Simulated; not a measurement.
# Ho4Sn8Ni4, PBE: a self-consistent calculation at fixed positions

Program: an electronic-structure code (development build), plane waves with its own PAW datasets. The cell is a slab in vacuum. It was generated, and needn't be a real material.

## Input

Lengths are in Å, energies in eV and positions fractional. Keys for the starting density, mixing and convergence are left out.

```yaml
crystal:
  lattice:
    - [4.418289, 0.0, 0.0]
    - [2.533352, 9.029591, 0.0]
    - [0.0, 0.0, 21.337024]
  atoms:
    - { symbol: Ho, position: [0.110369, 0.778908, 0.147186] }
    - { symbol: Ho, position: [0.091978, 0.773023, 0.34286] }
    - { symbol: Ho, position: [0.859472, 0.211905, 0.051149] }
    - { symbol: Ho, position: [0.873675, 0.224856, 0.24259] }
    - { symbol: Sn, position: [0.257014, 0.493422, 0.051941] }
    - { symbol: Sn, position: [0.22842, 0.503046, 0.244131] }
    - { symbol: Sn, position: [0.744524, 0.506414, 0.149608] }
    - { symbol: Sn, position: [0.70737, 0.501981, 0.34202] }
    - { symbol: Sn, position: [0.431086, 0.079207, 0.14753] }
    - { symbol: Sn, position: [0.435192, 0.093948, 0.341233] }
    - { symbol: Sn, position: [0.533559, 0.913752, 0.049337] }
    - { symbol: Sn, position: [0.531773, 0.921036, 0.245667] }
    - { symbol: Ni, position: [0.682181, 0.648657, 0.048686] }
    - { symbol: Ni, position: [0.649662, 0.66047, 0.25075] }
    - { symbol: Ni, position: [0.307703, 0.36926, 0.145516] }
    - { symbol: Ni, position: [0.31285, 0.362748, 0.343229] }
kpoints:
  mp_grid: { grid: [4, 2, 1], shift: [0.5, 0.0, 0.0] }
magnetization:
  spin_polarized: false
scf:
  occupations: { method: fermi_dirac }
  lower_state_search: "off"
hamiltonian:
  pseudopotentials: { kind: paw }
  xc: pbe
basis:
  ecutwfc: 420
```

## Result

- Free energy: -116822.3944 eV per cell, -7301.3997 eV per atom (its zero depends on the PAW datasets)
- Energy extrapolated to zero smearing: -116820.8906 eV per cell
- Valence electrons: 268
- k-points at the start of the run: 4
- Spin: not polarised

Electrons near each atom are the smooth valence density's integral over a sphere (radii in Å: Ho 1.40, Sn 1.40, Ni 1.38). The spheres may overlap, only waves up to 11 Å⁻¹ are summed, and the values aren't ionic charges.

| Atom | Electrons |
|---|---|
| Ho 1 | 18.92 |
| Ho 2 | 18.89 |
| Ho 3 | 18.87 |
| Ho 4 | 18.92 |
| Sn 5 | 12.47 |
| Sn 6 | 12.58 |
| Sn 7 | 12.57 |
| Sn 8 | 12.46 |
| Sn 9 | 12.59 |
| Sn 10 | 12.39 |
| Sn 11 | 12.41 |
| Sn 12 | 12.64 |
| Ni 13 | 17.65 |
| Ni 14 | 17.98 |
| Ni 15 | 18.06 |
| Ni 16 | 17.71 |

Long-wave Fourier components of the smooth valence density, as the integral over the cell of the density times exp(-iG·r), in electrons:

| h k l | d, Å | Re | Im |
|---|---|---|---|
| 0 0 1 | 21.337 | 68.2 | -195 |
| 0 0 2 | 10.668 | -55.6 | -44.1 |
| 0 1 0 | 9.030 | -35.8 | 2.88 |
| 0 1 1 | 8.316 | -5.22 | 28.2 |
| 0 1 -1 | 8.316 | -8.80 | -25.3 |
| 0 0 3 | 7.112 | 33.9 | -21.0 |
| 0 1 2 | 6.892 | 8.55 | 3.34 |
| 0 1 -2 | 6.892 | 8.13 | -4.58 |
| 0 1 3 | 5.587 | -7.34 | 5.97 |
| 0 1 -3 | 5.587 | -3.21 | -1.72 |
| 0 0 4 | 5.334 | -13.6 | -60.0 |
| 0 1 4 | 4.593 | 7.89 | 13.4 |
| 0 1 -4 | 4.593 | 3.09 | -4.03 |
| 0 2 0 | 4.515 | -13.9 | -1.31 |

This state isn't known to be the ground state. Spin polarisation was switched off, and a magnetic state may lie much lower.
